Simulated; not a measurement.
# Sr4Li4Sb4, PBEsol: a self-consistent calculation at fixed positions

Program: an electronic-structure code (development build), plane waves with its own PAW datasets. The cell is a known structure type with other elements put in, at an estimated volume, with no exact symmetry. It was generated, and needn't be a real material.

## Input

Lengths are in Å, energies in eV and positions fractional. Keys for the starting density, mixing and convergence are left out.

```yaml
crystal:
  lattice:
    - [7.89660396, 0.03533591, 0.01659585]
    - [0.02115864, 4.83872743, -0.11609315]
    - [0.01744396, -0.20379484, 8.19949799]
  atoms:
    - { symbol: Sr, position: [0.007352, 0.235073, 0.283859] }
    - { symbol: Sr, position: [0.493441, 0.752817, 0.784821] }
    - { symbol: Sr, position: [0.502082, 0.256991, 0.206239] }
    - { symbol: Sr, position: [0.002059, 0.751937, 0.708867] }
    - { symbol: Li, position: [0.33819, 0.742528, 0.424337] }
    - { symbol: Li, position: [0.161928, 0.250321, 0.919102] }
    - { symbol: Li, position: [0.841633, 0.752005, 0.076235] }
    - { symbol: Li, position: [0.670747, 0.245638, 0.574144] }
    - { symbol: Sb, position: [0.27368, 0.250605, 0.600477] }
    - { symbol: Sb, position: [0.221154, 0.768151, 0.086087] }
    - { symbol: Sb, position: [0.780991, 0.25216, 0.900444] }
    - { symbol: Sb, position: [0.717849, 0.751221, 0.402997] }
kpoints:
  mp_grid: { grid: [3, 4, 3], shift: [0.5, 0.5, 0.5] }
magnetization:
  spin_polarized: false
scf:
  occupations: { method: fermi_dirac, width: 0.0916 }
  lower_state_search: "off"
hamiltonian:
  pseudopotentials: { kind: paw }
  xc: pbesol
basis:
  ecutwfc: 420
```

## Result

- Free energy: -40424.8204 eV per cell, -3368.7350 eV per atom (its zero depends on the PAW datasets)
- Energy extrapolated to zero smearing: -40424.8198 eV per cell
- Valence electrons: 112
- k-points at the start of the run: 18
- Spin: not polarised

Electrons near each atom are the smooth valence density's integral over a sphere (radii in Å: Sr 1.40, Li 1.40, Sb 1.40). The spheres may overlap, only waves up to 11 Å⁻¹ are summed, and the values aren't ionic charges.

| Atom | Electrons |
|---|---|
| Sr 1 | 8.05 |
| Sr 2 | 8.05 |
| Sr 3 | 8.04 |
| Sr 4 | 8.06 |
| Li 5 | 2.68 |
| Li 6 | 2.75 |
| Li 7 | 2.70 |
| Li 8 | 2.71 |
| Sb 9 | 13.25 |
| Sb 10 | 13.26 |
| Sb 11 | 13.24 |
| Sb 12 | 13.24 |

Long-wave Fourier components of the smooth valence density, as the integral over the cell of the density times exp(-iG·r), in electrons:

| h k l | d, Å | Re | Im |
|---|---|---|---|
| 0 0 1 | 8.192 | 0.70 | 1.32 |
| 1 0 0 | 7.896 | 0.53 | -0.85 |
| 1 0 1 | 5.698 | 5.94 | -0.16 |
| 1 0 -1 | 5.672 | 3.90 | -1.21 |
| 0 1 0 | 4.834 | 1.81 | -0.04 |
| 0 1 -1 | 4.255 | -4.21 | 0.64 |
| 1 1 0 | 4.140 | 1.17 | -1.94 |
| 1 -1 0 | 4.106 | 0.96 | -0.37 |
| 0 0 2 | 4.096 | -1.18 | -0.46 |
| 0 1 1 | 4.077 | 5.88 | -1.15 |
| 2 0 0 | 3.948 | -20.6 | -1.04 |
| 1 1 -1 | 3.755 | 28.5 | -0.69 |
| 1 -1 1 | 3.737 | -28.5 | -3.86 |
| 1 0 2 | 3.643 | -31.8 | -0.86 |

This state isn't known to be the ground state.
